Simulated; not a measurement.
# ClSb, a composed functional: a self-consistent calculation at fixed positions

Program: an electronic-structure code (development build), plane waves with its own PAW datasets. The system is an isolated atom, molecule or cluster in a periodic box.

## Input

Lengths are in Å, energies in eV and positions fractional. Keys for the starting density, mixing and convergence are left out.

```yaml
crystal:
  lattice:
    - [12.135313, 0.0, 0.0]
    - [0.0, 12.135313, 0.0]
    - [0.0, 0.0, 12.135313]
  atoms:
    - { symbol: Cl, position: [0.5, 0.5, 0.410942791], spin: 1.5 }
    - { symbol: Sb, position: [0.5, 0.5, 0.589057209], spin: 1.5 }
kpoints:
  mp_grid: { grid: [1, 1, 1], shift: [0.0, 0.0, 0.0] }
magnetization:
  spin_polarized: true
scf:
  occupations: { method: fermi_dirac, width: 0.0243 }
hamiltonian:
  pseudopotentials: { kind: paw }
  xc: { exchange: r2scan, correlation: pbe }
basis:
  ecutwfc: 500
total_charge: 1
```

## Result

- Free energy: -7575.0200 eV per cell, -3787.5100 eV per atom (its zero depends on the PAW datasets)
- Energy extrapolated to zero smearing: -7575.0200 eV per cell
- Valence electrons: 21
- k-points at the start of the run: 1 (the crystal's symmetry wasn't imposed)
- Spin: collinear
- Total spin moment of the cell: about 1.0 μB

Electrons near each atom are the smooth valence density's integral over a sphere (radii in Å: Cl 1.28, Sb 1.40). The spheres may overlap, only waves up to 11 Å⁻¹ are summed, and the values aren't ionic charges. The spin moments are the program's own, from other spheres that don't overlap.

| Atom | Electrons | Spin moment, μB |
|---|---|---|
| Cl 1 | 6.26 | 0.06 |
| Sb 2 | 12.87 | 0.16 |

Long-wave Fourier components of the smooth valence density, as its integral over the cell times exp(-iG·r), in electrons:

| h k l | d, Å | Re | Im |
|---|---|---|---|
| 0 0 1 | 12.135 | -17.2 | 3.73 |
| 0 1 0 | 12.135 | -20.2 | 0.00 |
| 1 0 0 | 12.135 | -20.2 | 0.00 |
| 0 1 1 | 8.581 | 16.6 | -3.64 |
| 0 1 -1 | 8.581 | 16.6 | 3.64 |
| 1 0 1 | 8.581 | 16.6 | -3.64 |
| 1 0 -1 | 8.581 | 16.6 | 3.64 |
| 1 1 0 | 8.581 | 19.6 | 0.00 |
| 1 -1 0 | 8.581 | 19.4 | 0.00 |
| 1 1 1 | 7.006 | -16.1 | 3.61 |
| 1 1 -1 | 7.006 | -16.1 | -3.61 |
| 1 -1 1 | 7.006 | -15.9 | 3.52 |
| 1 -1 -1 | 7.006 | -15.9 | -3.52 |
| 0 0 2 | 6.068 | 8.04 | -5.82 |

This state isn't known to be the ground state.
